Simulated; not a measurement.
# Pt4Si4Tm2, PBE: a self-consistent calculation at fixed positions

Program: an electronic-structure code (development build), plane waves with its own PAW datasets. The cell is a slab in vacuum. It was generated, and needn't be a real material.

## Input

Lengths are in Å, energies in eV and positions fractional. Keys for the starting density, mixing and convergence are left out.

```yaml
crystal:
  lattice:
    - [5.710467, 0.0, 0.0]
    - [-0.021941, -5.623756, 0.0]
    - [0.0, 0.0, 20.62731938]
  atoms:
    - { symbol: Pt, position: [0.538732, 0.68769, 0.43795754] }
    - { symbol: Pt, position: [0.97874, 0.847354, 0.56669119] }
    - { symbol: Pt, position: [0.041899, 0.673996, 0.44492161] }
    - { symbol: Pt, position: [0.513402, 0.858201, 0.56978233] }
    - { symbol: Si, position: [0.216497, 0.340108, 0.41207487] }
    - { symbol: Si, position: [0.708696, 0.57617, 0.5309328] }
    - { symbol: Si, position: [0.283472, 0.912144, 0.46801204] }
    - { symbol: Si, position: [0.816435, 0.192095, 0.58792513] }
    - { symbol: Tm, position: [0.729142, 0.139989, 0.44657458] }
    - { symbol: Tm, position: [0.233938, 0.36996, 0.56119683] }
kpoints:
  mp_grid: { grid: [3, 3, 1], shift: [0.0, 0.0, 0.0] }
magnetization:
  spin_polarized: false
scf:
  occupations: { method: fermi_dirac }
  lower_state_search: "off"
hamiltonian:
  pseudopotentials: { kind: paw }
  xc: pbe
efield:
  axis: 3
  dipole_correction: true
  amplitude: -0.026
basis:
  ecutwfc: 420
```

## Result

- Free energy: -78457.8379 eV per cell, -7845.7838 eV per atom (its zero depends on the PAW datasets)
- Energy extrapolated to zero smearing: -78457.4180 eV per cell
- Valence electrons: 134
- k-points at the start of the run: 5
- Spin: not polarised

Electrons near each atom are the smooth valence density's integral over a sphere (radii in Å: Pt 1.40, Si 1.40, Tm 1.40). The spheres may overlap, only waves up to 11 Å⁻¹ are summed, and the values aren't ionic charges.

| Atom | Electrons |
|---|---|
| Pt 1 | 17.45 |
| Pt 2 | 17.28 |
| Pt 3 | 17.51 |
| Pt 4 | 17.26 |
| Si 5 | 3.40 |
| Si 6 | 4.55 |
| Si 7 | 5.21 |
| Si 8 | 3.66 |
| Tm 9 | 20.90 |
| Tm 10 | 20.89 |

Long-wave Fourier components of the smooth valence density, as its integral over the cell times exp(-iG·r), in electrons:

| h k l | d, Å | Re | Im |
|---|---|---|---|
| 0 0 1 | 20.627 | -122 | 3.02 |
| 0 0 2 | 10.314 | 90.8 | -4.53 |
| 0 0 3 | 6.876 | -48.1 | 3.64 |
| 1 0 0 | 5.710 | -0.32 | 2.80 |
| 0 1 0 | 5.624 | 4.08 | 20.4 |
| 1 0 1 | 5.503 | 8.94 | -0.57 |
| 1 0 -1 | 5.503 | -8.55 | -5.03 |
| 0 1 1 | 5.426 | -3.18 | -15.2 |
| 0 1 -1 | 5.426 | -3.97 | -21.9 |
| 0 0 4 | 5.157 | 4.53 | -0.41 |
| 1 0 2 | 4.996 | -16.6 | -1.15 |
| 1 0 -2 | 4.996 | 16.9 | 6.73 |
| 0 1 2 | 4.937 | 1.25 | 8.32 |
| 0 1 -2 | 4.937 | 3.21 | 18.7 |

This state isn't known to be the ground state.
